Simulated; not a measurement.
# GdMn2Si2, LDA: a self-consistent calculation at fixed positions

Program: an electronic-structure code (development build), plane waves with its own PAW datasets. The cell is a crystal's, with a point defect. It was generated, and needn't be a real material.

## Input

Lengths are in Å, energies in eV and positions fractional. Keys for the starting density, mixing and convergence are left out.

```yaml
crystal:
  lattice:
    - [3.89455, 0.08096, 0.008793]
    - [0.08096, 4.120139, 0.064348]
    - [0.015677, 0.114724, 7.201779]
  atoms:
    - { symbol: Gd, position: [0.276988, 0.234183, 0.64711] }
    - { symbol: Mn, position: [0.759544, 0.231231, 0.004424] }
    - { symbol: Mn, position: [0.268528, 0.790434, 0.983154] }
    - { symbol: Si, position: [0.265948, 0.202394, 0.206742] }
    - { symbol: Si, position: [0.725281, 0.716338, 0.773776] }
kpoints:
  mp_grid: { grid: [5, 5, 3], shift: [0.0, 0.5, 0.5] }
magnetization:
  spin_polarized: false
scf:
  occupations: { method: cold, width: 0.1835 }
  lower_state_search: "off"
hamiltonian:
  pseudopotentials: { kind: paw }
  xc: lda
basis:
  ecutwfc: 420
```

## Result

- Free energy: -18017.5870 eV per cell, -3603.5174 eV per atom (its zero depends on the PAW datasets)
- Energy extrapolated to zero smearing: -18017.4902 eV per cell
- Valence electrons: 56
- k-points at the start of the run: 38
- Spin: not polarised

Electrons near each atom are the smooth valence density's integral over a sphere (radii in Å: Gd 1.40, Mn 1.40, Si 1.40). The spheres may overlap, only waves up to 11 Å⁻¹ are summed, and the values aren't ionic charges.

| Atom | Electrons |
|---|---|
| Gd 1 | 15.87 |
| Mn 2 | 14.47 |
| Mn 3 | 14.53 |
| Si 4 | 3.23 |
| Si 5 | 3.45 |

Long-wave Fourier components of the smooth valence density, as its integral over the cell times exp(-iG·r), in electrons:

| h k l | d, Å | Re | Im |
|---|---|---|---|
| 0 0 1 | 7.199 | 19.6 | 14.0 |
| 0 1 0 | 4.116 | 6.00 | -13.2 |
| 1 0 0 | 3.892 | -3.34 | -12.3 |
| 0 1 1 | 3.623 | 8.65 | 7.07 |
| 0 0 2 | 3.599 | 16.2 | -10.1 |
| 0 1 -1 | 3.526 | -1.43 | 6.09 |
| 1 0 1 | 3.429 | 8.34 | 4.93 |
| 1 0 -1 | 3.419 | -7.41 | 8.64 |
| 1 1 0 | 2.887 | 7.47 | -3.00 |
| 1 -1 0 | 2.773 | -8.31 | -2.64 |
| 0 1 2 | 2.753 | -9.21 | 1.39 |
| 1 1 1 | 2.702 | 24.1 | -10.3 |
| 0 1 -2 | 2.668 | 15.4 | 2.66 |
| 1 1 -1 | 2.657 | 23.8 | 3.34 |

This state isn't known to be the ground state.
